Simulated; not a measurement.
# Ir2Nd4Ga6, a composed functional: a self-consistent calculation at fixed positions

Program: an electronic-structure code (development build), plane waves with its own PAW datasets. The cell is a known structure type with other elements put in, then strained and with its atoms displaced. It was generated, and needn't be a real material.

## Input

Lengths are in Å, energies in eV and positions fractional. Keys for the starting density, mixing and convergence are left out.

```yaml
crystal:
  lattice:
    - [5.394121, 0.013667, -0.020816]
    - [-2.685225, 4.73548, -0.024057]
    - [-0.03186, -0.06091, 8.205216]
  atoms:
    - { symbol: Ir, position: [0.983972, 0.996998, 0.014595] }
    - { symbol: Ir, position: [0.014233, 0.98164, 0.502916] }
    - { symbol: Nd, position: [0.656205, 0.292079, 0.541669] }
    - { symbol: Nd, position: [0.336394, 0.668974, 0.057718] }
    - { symbol: Nd, position: [0.692545, 0.345994, 0.949911] }
    - { symbol: Nd, position: [0.323938, 0.657068, 0.44973] }
    - { symbol: Ga, position: [0.329788, 0.165463, 0.241644] }
    - { symbol: Ga, position: [0.177991, 0.322709, 0.755387] }
    - { symbol: Ga, position: [0.837294, 0.151182, 0.242799] }
    - { symbol: Ga, position: [0.71162, 0.882226, 0.759104] }
    - { symbol: Ga, position: [0.845095, 0.702316, 0.24909] }
    - { symbol: Ga, position: [0.140441, 0.83126, 0.756884] }
kpoints:
  mp_grid: { grid: [4, 4, 3], shift: [0.0, 0.5, 0.5] }
magnetization:
  spin_polarized: false
scf:
  occupations: { method: fermi_dirac }
  lower_state_search: standard
hamiltonian:
  pseudopotentials: { kind: paw }
  xc: { exchange: r2scan, correlation: pbesol }
basis:
  ecutwfc: 500
```

## Result

- Free energy: -76115.7549 eV per cell, -6342.9796 eV per atom (its zero depends on the PAW datasets)
- Energy extrapolated to zero smearing: -76115.2324 eV per cell
- Valence electrons: 168
- k-points at the start of the run: 24
- Spin: not polarised

Electrons near each atom are the smooth valence density's integral over a sphere (radii in Å: Ir 1.40, Nd 1.40, Ga 1.40). The spheres may overlap, only waves up to 11 Å⁻¹ are summed, and the values aren't ionic charges.

| Atom | Electrons |
|---|---|
| Ir 1 | 16.43 |
| Ir 2 | 16.28 |
| Nd 3 | 11.76 |
| Nd 4 | 11.79 |
| Nd 5 | 11.77 |
| Nd 6 | 11.76 |
| Ga 7 | 12.54 |
| Ga 8 | 12.44 |
| Ga 9 | 12.65 |
| Ga 10 | 12.57 |
| Ga 11 | 12.66 |
| Ga 12 | 12.51 |

Long-wave Fourier components of the smooth valence density, as its integral over the cell times exp(-iG·r), in electrons:

| h k l | d, Å | Re | Im |
|---|---|---|---|
| 0 0 1 | 8.204 | 2.47 | -2.38 |
| 0 1 0 | 4.742 | 26.1 | 0.22 |
| 1 0 0 | 4.699 | 24.3 | 1.46 |
| 1 -1 0 | 4.679 | 21.0 | 0.12 |
| 0 1 -1 | 4.132 | 3.81 | 0.12 |
| 0 0 2 | 4.102 | -8.48 | -1.98 |
| 1 0 -1 | 4.102 | -4.70 | 1.42 |
| 0 1 1 | 4.080 | -5.71 | -0.08 |
| 1 -1 1 | 4.065 | -4.44 | 2.10 |
| 1 -1 -1 | 4.063 | 7.59 | 4.62 |
| 1 0 1 | 4.053 | 7.83 | 5.63 |
| 0 1 -2 | 3.125 | -2.63 | 4.66 |
| 1 0 -2 | 3.112 | -2.19 | 0.70 |
| 1 -1 2 | 3.085 | -5.17 | -2.94 |

This state isn't known to be the ground state.
